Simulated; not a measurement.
# Ba2Ti2O6, PBE +U: a self-consistent calculation at fixed positions

Program: an electronic-structure code (development build), plane waves with its own PAW datasets. The cell matches entry 1507756 of the Crystallography Open Database, at 0.965 times its volume per atom.

## Input

Lengths are in Å, energies in eV and positions fractional. Keys for the starting density, mixing and convergence are left out.

```yaml
crystal:
  lattice:
    - [3.9528691, 0.0, 0.0]
    - [0.0, 7.9057382, 0.0]
    - [0.0, 0.0, 3.96976804]
  atoms:
    - { symbol: Ba, position: [0.0, 0.0, 0.0] }
    - { symbol: Ba, position: [0.0, 0.5, 0.0] }
    - { symbol: Ti, position: [0.5, 0.25, 0.482] }
    - { symbol: Ti, position: [0.5, 0.75, 0.482] }
    - { symbol: O, position: [0.5, 0.25, 0.016] }
    - { symbol: O, position: [0.5, 0.75, 0.016] }
    - { symbol: O, position: [0.5, 0.0, 0.515] }
    - { symbol: O, position: [0.5, 0.5, 0.515] }
    - { symbol: O, position: [0.0, 0.25, 0.515] }
    - { symbol: O, position: [0.0, 0.75, 0.515] }
kpoints:
  mp_grid: { grid: [5, 3, 5], shift: [0.0, 0.0, 0.0] }
magnetization:
  spin_polarized: true
scf:
  occupations: { method: gaussian, width: 0.0235 }
hamiltonian:
  pseudopotentials: { kind: paw }
  xc: pbe
  hubbard:
    projectors: all-electron-ortho-atomic
    sites: [{ species: Ti, l: d, u: 1.84, j: 0.54 }]
basis:
  ecutwfc: 420
```

## Result

- Free energy: -20316.6620 eV per cell, -2031.6662 eV per atom (its zero depends on the PAW datasets)
- Energy extrapolated to zero smearing: -20316.6620 eV per cell
- Valence electrons: 80
- k-points at the start of the run: 18
- Spin: collinear, with every site's spin moment under 0.01 μB

Electrons near each atom are the smooth valence density's integral over a sphere (radii in Å: Ba 1.40, Ti 1.40, O 0.95). The spheres may overlap, only waves up to 11 Å⁻¹ are summed, and the values aren't ionic charges.

| Atom | Electrons |
|---|---|
| Ba 1 | 7.48 |
| Ba 2 | 7.48 |
| Ti 3 | 11.93 |
| Ti 4 | 11.93 |
| O 5 | 5.75 |
| O 6 | 5.75 |
| O 7 | 5.73 |
| O 8 | 5.73 |
| O 9 | 5.73 |
| O 10 | 5.73 |

Long-wave Fourier components of the smooth valence density, as its integral over the cell times exp(-iG·r), in electrons:

| h k l | d, Å | Re | Im |
|---|---|---|---|
| 0 0 1 | 3.970 | -16.9 | -1.07 |
| 0 2 0 | 3.953 | -17.0 | 0.00 |
| 1 0 0 | 3.953 | -17.0 | 0.00 |
| 0 2 1 | 2.801 | 10.8 | 2.45 |
| 0 2 -1 | 2.801 | 10.8 | -2.45 |
| 1 0 1 | 2.801 | 10.8 | 2.45 |
| 1 0 -1 | 2.801 | 10.8 | -2.45 |
| 1 2 0 | 2.795 | 10.8 | 0.00 |
| 1 -2 0 | 2.795 | 10.8 | 0.00 |
| 1 2 1 | 2.285 | 13.8 | -3.39 |
| 1 2 -1 | 2.285 | 13.8 | 3.39 |
| 1 -2 1 | 2.285 | 13.8 | -3.39 |
| 1 -2 -1 | 2.285 | 13.8 | 3.39 |
| 0 0 2 | 1.985 | 28.7 | -1.42 |

This state isn't known to be the ground state.
